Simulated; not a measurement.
# BrYO4Rh2, PBE with spin-orbit coupling: a self-consistent calculation at fixed positions

Program: an electronic-structure code (development build), plane waves with its own PAW datasets. The cell is a known structure type with other elements put in, at an estimated volume. It was generated, and needn't be a real material.

## Input

Lengths are in Å, energies in eV and positions fractional. Keys for the starting density, mixing and convergence are left out.

```yaml
crystal:
  lattice:
    - [3.496122, 0.0, 0.0]
    - [0.0, 3.496122, 0.0]
    - [0.0, 0.0, 8.264875]
  atoms:
    - { symbol: Br, position: [0.0, 0.0, 0.5] }
    - { symbol: "Y", position: [0.0, 0.0, 0.0] }
    - { symbol: O, position: [0.5, 0.0, 0.85] }
    - { symbol: O, position: [0.0, 0.5, 0.85] }
    - { symbol: O, position: [0.5, 0.0, 0.15] }
    - { symbol: O, position: [0.0, 0.5, 0.15] }
    - { symbol: Rh, position: [0.5, 0.5, 0.728], spin: 1, spin_axis: [0.0, 0.0, 1.0] }
    - { symbol: Rh, position: [0.5, 0.5, 0.272], spin: 1, spin_axis: [0.0, 0.0, 1.0] }
kpoints:
  mp_grid: { grid: [5, 5, 2], shift: [0.0, 0.0, 0.0] }
magnetization:
  noncollinear: true
  spin_orbit: true
scf:
  occupations: { method: fermi_dirac, width: 0.0271 }
hamiltonian:
  pseudopotentials: { kind: paw_fr }
  xc: pbe
basis:
  ecutwfc: 420
```

## Result

- Free energy: -21708.9965 eV per cell, -2713.6246 eV per atom (its zero depends on the PAW datasets)
- Energy extrapolated to zero smearing: -21708.9869 eV per cell
- Valence electrons: 76
- k-points at the start of the run: 12
- Spin: spinor wavefunctions, with every site's spin moment under 0.01 μB

Electrons near each atom are the smooth valence density's integral over a sphere (radii in Å: Br 1.40, Y 1.40, O 0.95, Rh 1.40). The spheres may overlap, only waves up to 11 Å⁻¹ are summed, and the values aren't ionic charges.

| Atom | Electrons |
|---|---|
| Br 1 | 6.06 |
| Y 2 | 9.78 |
| O 3 | 5.77 |
| O 4 | 5.77 |
| O 5 | 5.77 |
| O 6 | 5.77 |
| Rh 7 | 16.34 |
| Rh 8 | 16.34 |

Long-wave Fourier components of the smooth valence density, as its integral over the cell times exp(-iG·r), in electrons:

| h k l | d, Å | Re | Im |
|---|---|---|---|
| 0 0 1 | 8.265 | 12.8 | 0.00 |
| 0 0 2 | 4.132 | -19.8 | 0.00 |
| 0 1 0 | 3.496 | -13.6 | 0.00 |
| 1 0 0 | 3.496 | -13.6 | 0.00 |
| 0 1 1 | 3.220 | 5.72 | 0.00 |
| 0 1 -1 | 3.220 | 5.72 | 0.00 |
| 1 0 1 | 3.220 | 5.72 | 0.00 |
| 1 0 -1 | 3.220 | 5.72 | 0.00 |
| 0 0 3 | 2.755 | -5.84 | 0.00 |
| 0 1 2 | 2.669 | 25.3 | 0.00 |
| 0 1 -2 | 2.669 | 25.3 | 0.00 |
| 1 0 2 | 2.669 | 25.3 | 0.00 |
| 1 0 -2 | 2.669 | 25.3 | 0.00 |
| 1 1 0 | 2.472 | 8.34 | 0.00 |

This state isn't known to be the ground state.
